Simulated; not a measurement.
# Se8NiFeCr4, PBEsol: a self-consistent calculation at fixed positions

Program: an electronic-structure code (development build), plane waves with its own PAW datasets. The cell is a known structure type with other elements put in, at an estimated volume. It was generated, and needn't be a real material.

## Input

Lengths are in Å, energies in eV and positions fractional. Keys for the starting density, mixing and convergence are left out.

```yaml
crystal:
  lattice:
    - [0.0, 5.185921, 5.185921]
    - [5.185921, 0.0, 5.185921]
    - [5.185921, 5.185921, 0.0]
  atoms:
    - { symbol: Se, position: [0.6148, 0.6148, 0.6148] }
    - { symbol: Se, position: [0.1556, 0.6148, 0.6148] }
    - { symbol: Se, position: [0.6148, 0.6148, 0.1556] }
    - { symbol: Se, position: [0.6148, 0.1556, 0.6148] }
    - { symbol: Se, position: [0.1317, 0.1317, 0.1317] }
    - { symbol: Se, position: [0.6049, 0.1317, 0.1317] }
    - { symbol: Se, position: [0.1317, 0.1317, 0.6049] }
    - { symbol: Se, position: [0.1317, 0.6049, 0.1317] }
    - { symbol: Ni, position: [0.75, 0.75, 0.75] }
    - { symbol: Fe, position: [0.0, 0.0, 0.0] }
    - { symbol: Cr, position: [0.3749, 0.3749, 0.3749] }
    - { symbol: Cr, position: [0.8753, 0.3749, 0.3749] }
    - { symbol: Cr, position: [0.3749, 0.3749, 0.8753] }
    - { symbol: Cr, position: [0.3749, 0.8753, 0.3749] }
kpoints:
  mp_grid: { grid: [3, 3, 3], shift: [0.0, 0.0, 0.0] }
magnetization:
  spin_polarized: false
scf:
  occupations: { method: fermi_dirac }
  lower_state_search: "off"
hamiltonian:
  pseudopotentials: { kind: paw }
  xc: pbesol
basis:
  ecutwfc: 420
```

## Result

- Free energy: -67045.3561 eV per cell, -4788.9540 eV per atom (its zero depends on the PAW datasets)
- Energy extrapolated to zero smearing: -67044.9274 eV per cell
- Valence electrons: 218
- k-points at the start of the run: 4
- Spin: not polarised

Electrons near each atom are the smooth valence density's integral over a sphere (radii in Å: Se 1.40, Ni 1.38, Fe 1.40, Cr 1.40). The spheres may overlap, only waves up to 11 Å⁻¹ are summed, and the values aren't ionic charges.

| Atom | Electrons |
|---|---|
| Se 1 | 15.10 |
| Se 2 | 15.10 |
| Se 3 | 15.10 |
| Se 4 | 15.10 |
| Se 5 | 15.10 |
| Se 6 | 15.10 |
| Se 7 | 15.10 |
| Se 8 | 15.10 |
| Ni 9 | 17.52 |
| Fe 10 | 15.72 |
| Cr 11 | 13.43 |
| Cr 12 | 13.43 |
| Cr 13 | 13.43 |
| Cr 14 | 13.43 |

Long-wave Fourier components of the smooth valence density, as its integral over the cell times exp(-iG·r), in electrons:

| h k l | d, Å | Re | Im |
|---|---|---|---|
| 0 0 1 | 5.988 | -9.51 | -7.32 |
| 0 1 0 | 5.988 | -9.51 | -7.32 |
| 1 0 0 | 5.988 | -9.51 | -7.32 |
| 1 1 1 | 5.988 | -9.51 | 7.32 |
| 0 1 1 | 5.186 | 0.26 | 0.00 |
| 1 0 1 | 5.186 | 0.26 | 0.00 |
| 1 1 0 | 5.186 | 0.26 | 0.00 |
| 0 1 -1 | 3.667 | 28.4 | 0.00 |
| 1 0 -1 | 3.667 | 28.4 | 0.00 |
| 1 1 2 | 3.667 | 28.4 | 0.00 |
| 1 2 1 | 3.667 | 28.4 | 0.00 |
| 1 -1 0 | 3.667 | 28.4 | 0.00 |
| 2 1 1 | 3.667 | 28.4 | 0.00 |
| 0 1 2 | 3.127 | 23.2 | -26.1 |

This state isn't known to be the ground state.
